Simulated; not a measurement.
# Pb4O3BH2I2, PBE: a self-consistent calculation at fixed positions

Program: an electronic-structure code (development build), plane waves with its own PAW datasets. The cell is a crystal's, with a point defect. It was generated, and needn't be a real material.

## Input

Lengths are in Å, energies in eV and positions fractional. Keys for the starting density, mixing and convergence are left out.

```yaml
crystal:
  lattice:
    - [0.008814, 4.126352, 0.095327]
    - [7.071837, -2.048429, -0.064752]
    - [3.509446, -0.201391, -9.297478]
  atoms:
    - { symbol: Pb, position: [0.652712, 0.302018, 0.465451] }
    - { symbol: Pb, position: [0.349572, 0.694455, 0.539091] }
    - { symbol: Pb, position: [0.672224, 0.3294, 0.857897] }
    - { symbol: Pb, position: [0.334543, 0.672093, 0.140696] }
    - { symbol: O, position: [0.7441, 0.496301, 0.612112] }
    - { symbol: O, position: [0.253979, 0.504546, 0.3881] }
    - { symbol: B, position: [0.740083, 0.477686, 0.170188] }
    - { symbol: O, position: [0.266104, 0.529991, 0.821727] }
    - { symbol: H, position: [0.689825, 0.381825, 0.114436] }
    - { symbol: H, position: [0.311525, 0.620211, 0.883721] }
    - { symbol: I, position: [0.495105, 0.984253, 0.772215] }
    - { symbol: I, position: [0.499499, 0.01479, 0.231756] }
kpoints:
  mp_grid: { grid: [5, 3, 2], shift: [0.5, 0.5, 0.0] }
magnetization:
  spin_polarized: false
scf:
  occupations: { method: fermi_dirac, width: 0.0217 }
  lower_state_search: "off"
hamiltonian:
  pseudopotentials: { kind: paw }
  xc: pbe
basis:
  ecutwfc: 420
```

## Result

- Free energy: -64537.6658 eV per cell, -5378.1388 eV per atom (its zero depends on the PAW datasets)
- Energy extrapolated to zero smearing: -64537.6627 eV per cell
- Valence electrons: 113
- k-points at the start of the run: 16
- Spin: not polarised

Electrons near each atom are the smooth valence density's integral over a sphere (radii in Å: Pb 1.40, O 0.95, B 1.15, H 0.66, I 1.40). The spheres may overlap, only waves up to 11 Å⁻¹ are summed, and the values aren't ionic charges.

| Atom | Electrons |
|---|---|
| Pb 1 | 11.90 |
| Pb 2 | 11.89 |
| Pb 3 | 11.94 |
| Pb 4 | 12.06 |
| O 5 | 5.58 |
| O 6 | 5.57 |
| B 7 | 2.91 |
| O 8 | 5.73 |
| H 9 | 0.96 |
| H 10 | 0.91 |
| I 11 | 15.16 |
| I 12 | 15.14 |

Long-wave Fourier components of the smooth valence density, as its integral over the cell times exp(-iG·r), in electrons:

| h k l | d, Å | Re | Im |
|---|---|---|---|
| 0 0 1 | 9.282 | -8.41 | 3.15 |
| 0 1 0 | 6.613 | -10.2 | 0.84 |
| 0 1 1 | 6.611 | 14.9 | -2.52 |
| 0 1 -1 | 4.659 | 2.46 | 3.51 |
| 0 1 2 | 4.657 | -3.81 | -2.16 |
| 0 0 2 | 4.641 | -14.3 | 2.27 |
| 1 0 0 | 3.959 | -46.3 | -3.17 |
| 1 -1 0 | 3.914 | -46.4 | 3.04 |
| 1 -1 -1 | 3.815 | -5.70 | 1.73 |
| 1 0 1 | 3.727 | -6.84 | -1.59 |
| 1 0 -1 | 3.562 | 9.01 | -0.93 |
| 0 2 1 | 3.538 | -5.09 | 2.43 |
| 1 -1 1 | 3.429 | 6.07 | 0.61 |
| 0 2 0 | 3.307 | 15.3 | -1.36 |

This state isn't known to be the ground state.
